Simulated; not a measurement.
# GdN, a composed functional: a self-consistent calculation at fixed positions

Program: an electronic-structure code (development build), plane waves with its own PAW datasets. The cell is a known structure type with other elements put in, at an estimated volume. It was generated, and needn't be a real material.

## Input

Lengths are in Å, energies in eV and positions fractional. Keys for the starting density, mixing and convergence are left out.

```yaml
crystal:
  lattice:
    - [0.0, 2.52661, 2.52661]
    - [2.52661, 0.0, 2.52661]
    - [2.52661, 2.52661, 0.0]
  atoms:
    - { symbol: Gd, position: [0.0, 0.0, 0.0] }
    - { symbol: "N", position: [0.5, 0.5, 0.5] }
kpoints:
  mp_grid: { grid: [6, 6, 6], shift: [0.0, 0.0, 0.0] }
magnetization:
  spin_polarized: false
scf:
  occupations: { method: fermi_dirac }
  lower_state_search: standard
hamiltonian:
  pseudopotentials: { kind: paw }
  xc: { exchange: r2scan, correlation: pbe }
basis:
  ecutwfc: 500
```

## Result

- Free energy: -9725.0036 eV per cell, -4862.5018 eV per atom (its zero depends on the PAW datasets)
- Energy extrapolated to zero smearing: -9724.9381 eV per cell
- Valence electrons: 23
- k-points at the start of the run: 112 (the crystal's symmetry wasn't imposed)
- Spin: not polarised

Electrons near each atom are the smooth valence density's integral over a sphere (radii in Å: Gd 1.40, N 1.02). The spheres may overlap, only waves up to 11 Å⁻¹ are summed, and the values aren't ionic charges.

| Atom | Electrons |
|---|---|
| Gd 1 | 15.82 |
| N 2 | 4.79 |

Long-wave Fourier components of the smooth valence density, as its integral over the cell times exp(-iG·r), in electrons:

| h k l | d, Å | Re | Im |
|---|---|---|---|
| 0 0 1 | 2.917 | 6.79 | 0.00 |
| 0 1 0 | 2.917 | 6.82 | 0.00 |
| 1 0 0 | 2.917 | 6.79 | 0.00 |
| 1 1 1 | 2.917 | 6.79 | 0.00 |
| 0 1 1 | 2.527 | 11.9 | 0.00 |
| 1 0 1 | 2.527 | 11.9 | 0.00 |
| 1 1 0 | 2.527 | 11.9 | 0.00 |
| 0 1 -1 | 1.787 | 6.93 | 0.00 |
| 1 0 -1 | 1.787 | 6.94 | 0.00 |
| 1 1 2 | 1.787 | 6.94 | 0.00 |
| 1 2 1 | 1.787 | 6.93 | 0.00 |
| 1 -1 0 | 1.787 | 6.93 | 0.00 |
| 2 1 1 | 1.787 | 6.94 | 0.00 |
| 0 1 2 | 1.524 | 2.82 | 0.00 |

A later search on this cell and these settings reached a state 1.1 meV per atom lower, so the state above isn't the ground state.
